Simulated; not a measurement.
# ClBi2O4Mo, PBE: a self-consistent calculation at fixed positions

Program: an electronic-structure code (development build), plane waves with its own PAW datasets. The cell is a known structure type with other elements put in, at an estimated volume. It was generated, and needn't be a real material.

## Input

Lengths are in Å, energies in eV and positions fractional. Keys for the starting density, mixing and convergence are left out.

```yaml
crystal:
  lattice:
    - [3.728305, 0.0, 0.0]
    - [0.0, 3.728305, 0.0]
    - [0.0, 0.0, 8.625329]
  atoms:
    - { symbol: Cl, position: [0.0, 0.0, 0.5] }
    - { symbol: Bi, position: [0.5, 0.5, 0.7197] }
    - { symbol: Bi, position: [0.5, 0.5, 0.2803] }
    - { symbol: O, position: [0.5, 0.0, 0.849] }
    - { symbol: O, position: [0.0, 0.5, 0.849] }
    - { symbol: O, position: [0.5, 0.0, 0.151] }
    - { symbol: O, position: [0.0, 0.5, 0.151] }
    - { symbol: Mo, position: [0.0, 0.0, 0.0] }
kpoints:
  mp_grid: { grid: [5, 5, 2], shift: [0.0, 0.0, 0.0] }
magnetization:
  spin_polarized: false
scf:
  occupations: { method: gaussian, width: 0.0171 }
  lower_state_search: "off"
hamiltonian:
  pseudopotentials: { kind: paw }
  xc: pbe
basis:
  ecutwfc: 420
```

## Result

- Free energy: -33097.1627 eV per cell, -4137.1453 eV per atom (its zero depends on the PAW datasets)
- Energy extrapolated to zero smearing: -33097.1615 eV per cell
- Valence electrons: 75
- k-points at the start of the run: 12
- Spin: not polarised

Electrons near each atom are the smooth valence density's integral over a sphere (radii in Å: Cl 1.28, Bi 1.40, O 0.95, Mo 1.40). The spheres may overlap, only waves up to 11 Å⁻¹ are summed, and the values aren't ionic charges.

| Atom | Electrons |
|---|---|
| Cl 1 | 6.22 |
| Bi 2 | 12.89 |
| Bi 3 | 12.89 |
| O 4 | 5.71 |
| O 5 | 5.71 |
| O 6 | 5.71 |
| O 7 | 5.71 |
| Mo 8 | 12.41 |

Long-wave Fourier components of the smooth valence density, as its integral over the cell times exp(-iG·r), in electrons:

| h k l | d, Å | Re | Im |
|---|---|---|---|
| 0 0 1 | 8.625 | 14.8 | 0.00 |
| 0 0 2 | 4.313 | -10.9 | 0.00 |
| 0 1 0 | 3.728 | -5.29 | 0.00 |
| 1 0 0 | 3.728 | -5.29 | 0.00 |
| 0 1 1 | 3.422 | 7.95 | 0.00 |
| 0 1 -1 | 3.422 | 7.95 | 0.00 |
| 1 0 1 | 3.422 | 7.95 | 0.00 |
| 1 0 -1 | 3.422 | 7.95 | 0.00 |
| 0 0 3 | 2.875 | -4.44 | 0.00 |
| 0 1 2 | 2.821 | 24.0 | 0.00 |
| 0 1 -2 | 2.821 | 24.0 | 0.00 |
| 1 0 2 | 2.821 | 24.0 | 0.00 |
| 1 0 -2 | 2.821 | 24.0 | 0.00 |
| 1 1 0 | 2.636 | 6.78 | 0.00 |

This state isn't known to be the ground state.
